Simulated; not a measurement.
# K2CdSe2O6, a composed functional: a self-consistent calculation at fixed positions

Program: an electronic-structure code (development build), plane waves with its own PAW datasets. The cell matches entry 1560327 of the Crystallography Open Database, at 1.022 times its volume per atom.

## Input

Lengths are in Å, energies in eV and positions fractional. Keys for the starting density, mixing and convergence are left out.

```yaml
crystal:
  lattice:
    - [2.86942213, 1.65666509, 6.3620339]
    - [-2.86942213, 1.65666509, 6.3620339]
    - [0.0, -3.3133201, 6.3620339]
  atoms:
    - { symbol: K, position: [0.80396, 0.80386, 0.80396] }
    - { symbol: K, position: [0.19604, 0.19614, 0.19604] }
    - { symbol: Cd, position: [0.0, 0.0, 0.0] }
    - { symbol: Se, position: [0.624, 0.6239, 0.624] }
    - { symbol: Se, position: [0.376, 0.3761, 0.376] }
    - { symbol: O, position: [0.74196, 0.27626, 0.74196] }
    - { symbol: O, position: [0.74196, 0.74196, 0.27626] }
    - { symbol: O, position: [0.27626, 0.74196, 0.74196] }
    - { symbol: O, position: [0.25804, 0.72374, 0.25804] }
    - { symbol: O, position: [0.72374, 0.25804, 0.25804] }
    - { symbol: O, position: [0.25804, 0.25804, 0.72374] }
kpoints:
  mp_grid: { grid: [4, 4, 4], shift: [0.0, 0.0, 0.0] }
magnetization:
  spin_polarized: false
scf:
  occupations: { method: fermi_dirac }
  lower_state_search: "off"
hamiltonian:
  pseudopotentials: { kind: paw }
  xc: { exchange: r2scan, correlation: pbesol }
basis:
  ecutwfc: 500
```

## Result

- Free energy: -25756.0299 eV per cell, -2341.4573 eV per atom (its zero depends on the PAW datasets)
- Energy extrapolated to zero smearing: -25756.0299 eV per cell
- Valence electrons: 106
- k-points at the start of the run: 24
- Spin: not polarised

Electrons near each atom are the smooth valence density's integral over a sphere (radii in Å: K 1.40, Cd 1.40, Se 1.40, O 0.95). The spheres may overlap, only waves up to 11 Å⁻¹ are summed, and the values aren't ionic charges.

| Atom | Electrons |
|---|---|
| K 1 | 7.83 |
| K 2 | 7.83 |
| Cd 3 | 18.58 |
| Se 4 | 16.85 |
| Se 5 | 16.85 |
| O 6 | 5.79 |
| O 7 | 5.79 |
| O 8 | 5.79 |
| O 9 | 5.79 |
| O 10 | 5.79 |
| O 11 | 5.79 |

Long-wave Fourier components of the smooth valence density, as its integral over the cell times exp(-iG·r), in electrons:

| h k l | d, Å | Re | Im |
|---|---|---|---|
| 1 1 1 | 6.362 | 26.9 | 0.00 |
| 0 1 0 | 4.810 | -0.41 | 0.00 |
| 0 0 1 | 4.810 | -0.39 | 0.00 |
| 1 0 0 | 4.810 | -0.39 | 0.00 |
| 0 1 1 | 4.408 | 16.9 | 0.00 |
| 1 1 0 | 4.408 | 16.9 | 0.00 |
| 1 0 1 | 4.408 | 16.9 | 0.00 |
| 1 2 1 | 3.442 | -15.8 | 0.00 |
| 1 1 2 | 3.442 | -15.8 | 0.00 |
| 2 1 1 | 3.442 | -15.8 | 0.00 |
| 2 2 2 | 3.181 | -9.72 | 0.00 |
| 1 2 2 | 3.027 | 42.5 | 0.00 |
| 2 2 1 | 3.027 | 42.5 | 0.00 |
| 2 1 2 | 3.027 | 42.5 | 0.00 |

This state isn't known to be the ground state.
